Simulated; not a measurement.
# CrS2Li, PBE with spin-orbit coupling: a self-consistent calculation at fixed positions

Program: an electronic-structure code (development build), plane waves with its own PAW datasets. The cell is strained, with displaced atoms. It was generated, and needn't be a real material.

## Input

Lengths are in Å, energies in eV and positions fractional. Keys for the starting density, mixing and convergence are left out.

```yaml
crystal:
  lattice:
    - [1.734504, 3.047218, -0.065939]
    - [-1.738637, 3.049604, -0.047581]
    - [-0.031979, -0.114165, 6.262052]
  atoms:
    - { symbol: Cr, position: [0.012024, 0.001132, 0.006359], spin: 3, spin_axis: [-0.10274, 0.18887, 0.97661] }
    - { symbol: S, position: [0.32731, 0.325149, 0.212664] }
    - { symbol: S, position: [0.641692, 0.639878, 0.768038] }
    - { symbol: Li, position: [0.004719, 0.000826, 0.498673] }
kpoints:
  mp_grid: { grid: [6, 6, 3], shift: [0.5, 0.5, 0.0] }
magnetization:
  noncollinear: true
  spin_orbit: true
scf:
  occupations: { method: fermi_dirac }
hamiltonian:
  pseudopotentials: { kind: paw_fr }
  xc: pbe
basis:
  ecutwfc: 420
```

## Result

- Free energy: -5390.5510 eV per cell, -1347.6377 eV per atom (its zero depends on the PAW datasets)
- Energy extrapolated to zero smearing: -5390.5497 eV per cell
- Valence electrons: 29
- k-points at the start of the run: 108
- Spin: spinor wavefunctions
- Total spin moment of the cell: about (-0.3, 0.6, 2.9) μB

Electrons near each atom are the smooth valence density's integral over a sphere (radii in Å: Cr 1.40, S 1.32, Li 1.40). The spheres may overlap, only waves up to 11 Å⁻¹ are summed, and the values aren't ionic charges. The spin moments are the program's own, under a smooth weight round each atom that overlaps its neighbours', so an atom can show some of a neighbour's spin and they needn't add up to the total.

| Atom | Electrons | Spin moment (x, y, z), μB |
|---|---|---|
| Cr 1 | 13.33 | -0.27, 0.50, 2.57 |
| S 2 | 5.45 | 0.00, 0.01, 0.04 |
| S 3 | 5.37 | 0.00, 0.00, 0.02 |
| Li 4 | 2.65 | 0.00, 0.00, 0.01 |

Long-wave Fourier components of the smooth valence density, as the integral over the cell of the density times exp(-iG·r), in electrons:

| h k l | d, Å | Re | Im |
|---|---|---|---|
| 0 0 1 | 6.259 | 11.7 | -0.39 |
| 0 0 2 | 3.129 | 6.09 | -1.41 |
| 1 1 0 | 3.047 | 9.15 | -1.29 |
| 0 1 0 | 3.019 | 8.28 | -0.41 |
| 1 0 0 | 3.015 | 8.24 | -1.07 |
| 1 1 -1 | 2.780 | 2.67 | -0.98 |
| 1 0 -1 | 2.746 | 10.3 | -0.12 |
| 0 1 -1 | 2.729 | 10.2 | 0.47 |
| 0 1 1 | 2.710 | 3.03 | -1.11 |
| 1 1 1 | 2.701 | 10.3 | -0.06 |
| 1 0 1 | 2.688 | 3.00 | -1.60 |
| 1 1 -2 | 2.224 | 9.07 | -0.11 |
| 1 0 -2 | 2.201 | 10.8 | -0.07 |
| 0 1 -2 | 2.183 | 10.6 | 0.48 |

This state isn't known to be the ground state.
